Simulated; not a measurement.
# Pb, PBE: a self-consistent calculation at fixed positions

Program: an electronic-structure code (development build), plane waves with its own PAW datasets. The system is an isolated atom, molecule or cluster in a periodic box.

## Input

Lengths are in Å, energies in eV and positions fractional. Keys for the starting density, mixing and convergence are left out.

```yaml
crystal:
  lattice:
    - [6.848265, 0.0, 0.0]
    - [0.0, 7.144095, 0.0]
    - [0.0, 0.0, 9.31829]
  atoms:
    - { symbol: Pb, position: [0.404677, 0.425336, 0.634187] }
kpoints:
  mp_grid: { grid: [1, 1, 1], shift: [0.0, 0.0, 0.0] }
magnetization:
  spin_polarized: false
scf:
  occupations: { method: fermi_dirac }
  lower_state_search: "off"
hamiltonian:
  pseudopotentials: { kind: paw }
  xc: pbe
basis:
  ecutwfc: 420
```

## Result

- Free energy: -11903.1264 eV per cell, -11903.1264 eV per atom (its zero depends on the PAW datasets)
- Energy extrapolated to zero smearing: -11902.9387 eV per cell
- Valence electrons: 14
- k-points at the start of the run: 1
- Spin: not polarised

Electrons near each atom are the smooth valence density's integral over a sphere (radii in Å: Pb 1.40). The spheres may overlap, only waves up to 11 Å⁻¹ are summed, and the values aren't ionic charges.

| Atom | Electrons |
|---|---|
| Pb 1 | 11.85 |

Long-wave Fourier components of the smooth valence density, as its integral over the cell times exp(-iG·r), in electrons:

| h k l | d, Å | Re | Im |
|---|---|---|---|
| 0 0 1 | 9.318 | -8.53 | 9.58 |
| 0 1 0 | 7.144 | -10.9 | -5.53 |
| 1 0 0 | 6.848 | -10.0 | -6.83 |
| 0 1 1 | 5.670 | 10.6 | -4.14 |
| 0 1 -1 | 5.670 | 2.90 | 11.0 |
| 1 0 1 | 5.518 | 10.9 | -2.72 |
| 1 0 -1 | 5.518 | 1.44 | 11.1 |
| 1 1 0 | 4.944 | 5.19 | 9.43 |
| 1 -1 0 | 4.944 | 10.7 | 1.39 |
| 0 0 2 | 4.659 | -1.18 | -10.2 |
| 1 1 1 | 4.367 | -9.79 | -2.24 |
| 1 1 -1 | 4.367 | 3.35 | -9.47 |
| 1 -1 1 | 4.367 | -7.60 | 6.58 |
| 1 -1 -1 | 4.367 | -5.66 | -8.31 |

This state isn't known to be the ground state.
